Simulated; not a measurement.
# Sn4Hf4, r2SCAN with spin-orbit coupling: a self-consistent calculation at fixed positions

Program: an electronic-structure code (development build), plane waves with its own PAW datasets. The cell is strained, with displaced atoms. It was generated, and needn't be a real material.

## Input

Lengths are in Å, energies in eV and positions fractional. Keys for the starting density, mixing and convergence are left out.

```yaml
crystal:
  lattice:
    - [5.608758, -0.00537, -0.051564]
    - [-0.00537, 5.613942, 0.013433]
    - [-0.051564, 0.013433, 5.594309]
  atoms:
    - { symbol: Sn, position: [0.839326, 0.852003, 0.810226] }
    - { symbol: Sn, position: [0.679817, 0.170152, 0.331475] }
    - { symbol: Sn, position: [0.375396, 0.664686, 0.170354] }
    - { symbol: Sn, position: [0.144947, 0.354568, 0.713988] }
    - { symbol: Hf, position: [0.134599, 0.136958, 0.143507] }
    - { symbol: Hf, position: [0.321119, 0.816475, 0.658254] }
    - { symbol: Hf, position: [0.657907, 0.319044, 0.851767] }
    - { symbol: Hf, position: [0.845644, 0.645844, 0.342055] }
kpoints:
  mp_grid: { grid: [3, 3, 3], shift: [0.0, 0.0, 0.0] }
magnetization:
  noncollinear: true
  spin_orbit: true
scf:
  occupations: { method: fermi_dirac }
hamiltonian:
  pseudopotentials: { kind: paw_fr }
  xc: r2scan
basis:
  ecutwfc: 500
```

## Result

- Free energy: -86944.8898 eV per cell, -10868.1112 eV per atom (its zero depends on the PAW datasets)
- Energy extrapolated to zero smearing: -86944.8123 eV per cell
- Valence electrons: 160
- k-points at the start of the run: 14
- Spin: spinor wavefunctions, with every site's spin moment under 0.01 μB

Electrons near each atom are the smooth valence density's integral over a sphere (radii in Å: Sn 1.40, Hf 1.40). The spheres may overlap, only waves up to 11 Å⁻¹ are summed, and the values aren't ionic charges.

| Atom | Electrons |
|---|---|
| Sn 1 | 12.54 |
| Sn 2 | 12.50 |
| Sn 3 | 12.47 |
| Sn 4 | 12.55 |
| Hf 5 | 23.97 |
| Hf 6 | 23.92 |
| Hf 7 | 23.97 |
| Hf 8 | 23.95 |

Long-wave Fourier components of the smooth valence density, as the integral over the cell of the density times exp(-iG·r), in electrons:

| h k l | d, Å | Re | Im |
|---|---|---|---|
| 0 1 0 | 5.614 | 0.16 | 0.87 |
| 1 0 0 | 5.608 | 5.81 | 3.29 |
| 0 0 1 | 5.594 | 4.45 | 2.26 |
| 1 0 -1 | 3.997 | -5.84 | 14.1 |
| 0 1 1 | 3.972 | 5.05 | -26.4 |
| 1 -1 0 | 3.971 | -4.39 | -14.7 |
| 1 1 0 | 3.964 | 12.3 | -18.7 |
| 0 1 -1 | 3.953 | 3.39 | -26.2 |
| 1 0 1 | 3.924 | 4.87 | -16.8 |
| 1 -1 -1 | 3.264 | 21.7 | 24.7 |
| 1 1 -1 | 3.249 | 23.8 | -21.3 |
| 1 1 1 | 3.220 | 6.17 | 15.0 |
| 1 -1 1 | 3.213 | 14.8 | -19.9 |
| 0 2 0 | 2.807 | -40.5 | -5.86 |

This state isn't known to be the ground state.
